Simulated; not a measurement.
# Nd2Pd5Ir, r2SCAN +U: a self-consistent calculation at fixed positions

Program: an electronic-structure code (development build), plane waves with its own PAW datasets. The cell is a crystal's, with a point defect. It was generated, and needn't be a real material.

## Input

Lengths are in Å, energies in eV and positions fractional. Keys for the starting density, mixing and convergence are left out.

```yaml
crystal:
  lattice:
    - [5.978816, -0.032415, -0.080985]
    - [-0.025164, 4.704588, 0.018633]
    - [-0.06416, 0.019016, 4.825663]
  atoms:
    - { symbol: Nd, position: [0.016678, 0.973432, 0.630565] }
    - { symbol: Nd, position: [0.500808, 0.511996, 0.369455] }
    - { symbol: Pd, position: [0.980127, 0.478686, 0.335024] }
    - { symbol: Ir, position: [0.491235, 0.004286, 0.664796] }
    - { symbol: Pd, position: [0.255357, 0.002062, 0.173745] }
    - { symbol: Pd, position: [0.760109, 0.999474, 0.128525] }
    - { symbol: Pd, position: [0.7259, 0.45563, 0.860246] }
    - { symbol: Pd, position: [0.233134, 0.490455, 0.861891] }
kpoints:
  mp_grid: { grid: [3, 4, 4], shift: [0.0, 0.0, 0.0] }
magnetization:
  spin_polarized: false
scf:
  occupations: { method: tetrahedron }
hamiltonian:
  pseudopotentials: { kind: paw }
  xc: r2scan
  hubbard:
    projectors: all-electron-ortho-atomic
    sites: [{ species: Nd, l: f, u_eff: 7.24 }]
basis:
  ecutwfc: 500
```

## Result

- Free energy: -61560.3535 eV per cell, -7695.0442 eV per atom (its zero depends on the PAW datasets)
- Valence electrons: 135
- k-points at the start of the run: 26
- Spin: not polarised

Electrons near each atom are the smooth valence density's integral over a sphere (radii in Å: Nd 1.40, Pd 1.40, Ir 1.40). The spheres may overlap, only waves up to 11 Å⁻¹ are summed, and the values aren't ionic charges.

| Atom | Electrons |
|---|---|
| Nd 1 | 11.81 |
| Nd 2 | 11.84 |
| Pd 3 | 17.49 |
| Ir 4 | 16.10 |
| Pd 5 | 17.50 |
| Pd 6 | 17.49 |
| Pd 7 | 17.52 |
| Pd 8 | 17.44 |

Eigenvalues of the Hubbard occupation matrices (for one spin):

- Nd 1 4f: 0.01 0.01 0.01 0.01 0.01 0.58 1.00
- Nd 2 4f: 0.01 0.01 0.01 0.01 0.01 0.58 0.99

Long-wave Fourier components of the smooth valence density, as its integral over the cell times exp(-iG·r), in electrons:

| h k l | d, Å | Re | Im |
|---|---|---|---|
| 1 0 0 | 5.977 | 0.83 | -0.06 |
| 0 0 1 | 4.824 | 8.32 | -2.34 |
| 0 1 0 | 4.704 | -0.74 | -5.12 |
| 1 0 -1 | 3.804 | -1.05 | 13.5 |
| 1 -1 0 | 3.716 | -10.9 | -2.43 |
| 1 0 1 | 3.706 | -0.21 | -7.41 |
| 1 1 0 | 3.678 | -4.93 | -2.90 |
| 0 1 1 | 3.381 | 0.86 | -11.3 |
| 0 1 -1 | 3.355 | -2.05 | 5.38 |
| 2 0 0 | 2.989 | -11.6 | -1.09 |
| 1 -1 -1 | 2.977 | 1.02 | 4.63 |
| 1 1 -1 | 2.940 | 9.56 | 1.68 |
| 1 -1 1 | 2.912 | 1.97 | 3.48 |
| 1 1 1 | 2.910 | -1.31 | 8.38 |

This state isn't known to be the ground state.
